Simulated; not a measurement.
# Ga2SiMn3P3, a composed functional: a self-consistent calculation at fixed positions

Program: an electronic-structure code (development build), plane waves with its own PAW datasets. The cell is a known structure type with other elements put in, at an estimated volume. It was generated, and needn't be a real material.

## Input

Lengths are in Å, energies in eV and positions fractional. Keys for the starting density, mixing and convergence are left out.

```yaml
crystal:
  lattice:
    - [3.299601, 5.715077, 0.0]
    - [-3.299601, 5.715077, 0.0]
    - [0.0, 0.0, 4.028517]
  atoms:
    - { symbol: Ga, position: [0.3333, 0.3334, 0.0] }
    - { symbol: Ga, position: [0.6667, 0.6666, 0.0] }
    - { symbol: Si, position: [0.0, 0.0, 0.5] }
    - { symbol: Mn, position: [0.237, 0.763, 0.0] }
    - { symbol: Mn, position: [0.763, 0.0, 0.0] }
    - { symbol: Mn, position: [0.0, 0.237, 0.0] }
    - { symbol: P, position: [0.567, 0.433, 0.5] }
    - { symbol: P, position: [0.433, 0.0, 0.5] }
    - { symbol: P, position: [0.0, 0.567, 0.5] }
kpoints:
  mp_grid: { grid: [2, 2, 3], shift: [0, 0, 0] }
magnetization:
  spin_polarized: false
scf:
  occupations: { method: fermi_dirac }
hamiltonian:
  pseudopotentials: { kind: paw }
  xc:
    exchange: pbe
    correlation: pbe
    exx: { coeff: 0.199, omega: 0.223 }
basis:
  ecutwfc: 420
```

## Result

The hybrid ran on the mesh above. Its free energy and density were then corrected to a 3×3×5 mesh, by adding the change that a PBE run showed between the two meshes.

- Free energy: -22153.8574 eV per cell, -2461.5397 eV per atom (its zero depends on the PAW datasets)
- Valence electrons: 90
- k-points at the start of the run: 6
- Spin: not polarised

Electrons near each atom are the smooth valence density's integral over a sphere (radii in Å: Ga 1.40, Si 1.40, Mn 1.40, P 1.39). The spheres may overlap, only waves up to 11 Å⁻¹ are summed, and the values aren't ionic charges.

| Atom | Electrons |
|---|---|
| Ga 1 | 12.03 |
| Ga 2 | 12.03 |
| Si 3 | 3.36 |
| Mn 4 | 14.37 |
| Mn 5 | 14.37 |
| Mn 6 | 14.37 |
| P 7 | 4.06 |
| P 8 | 4.06 |
| P 9 | 4.06 |

Long-wave Fourier components of the smooth valence density, as its integral over the cell times exp(-iG·r), in electrons:

| h k l | d, Å | Re | Im |
|---|---|---|---|
| 1 1 0 | 5.715 | 3.80 | 0.00 |
| 1 0 0 | 5.715 | 3.80 | 0.00 |
| 0 1 0 | 5.715 | 3.78 | 0.00 |
| 0 0 1 | 4.029 | 46.7 | 0.00 |
| 2 1 0 | 3.300 | 8.99 | -16.8 |
| 1 2 0 | 3.300 | 8.99 | 16.8 |
| 1 -1 0 | 3.300 | 8.99 | 16.8 |
| 1 0 1 | 3.293 | 3.70 | 0.00 |
| 1 0 -1 | 3.293 | 3.70 | 0.00 |
| 1 1 1 | 3.293 | 3.70 | 0.00 |
| 1 1 -1 | 3.293 | 3.70 | 0.00 |
| 0 1 1 | 3.293 | 3.69 | 0.00 |
| 0 1 -1 | 3.293 | 3.69 | 0.00 |
| 2 2 0 | 2.857 | -14.1 | 0.00 |

This state isn't known to be the ground state.
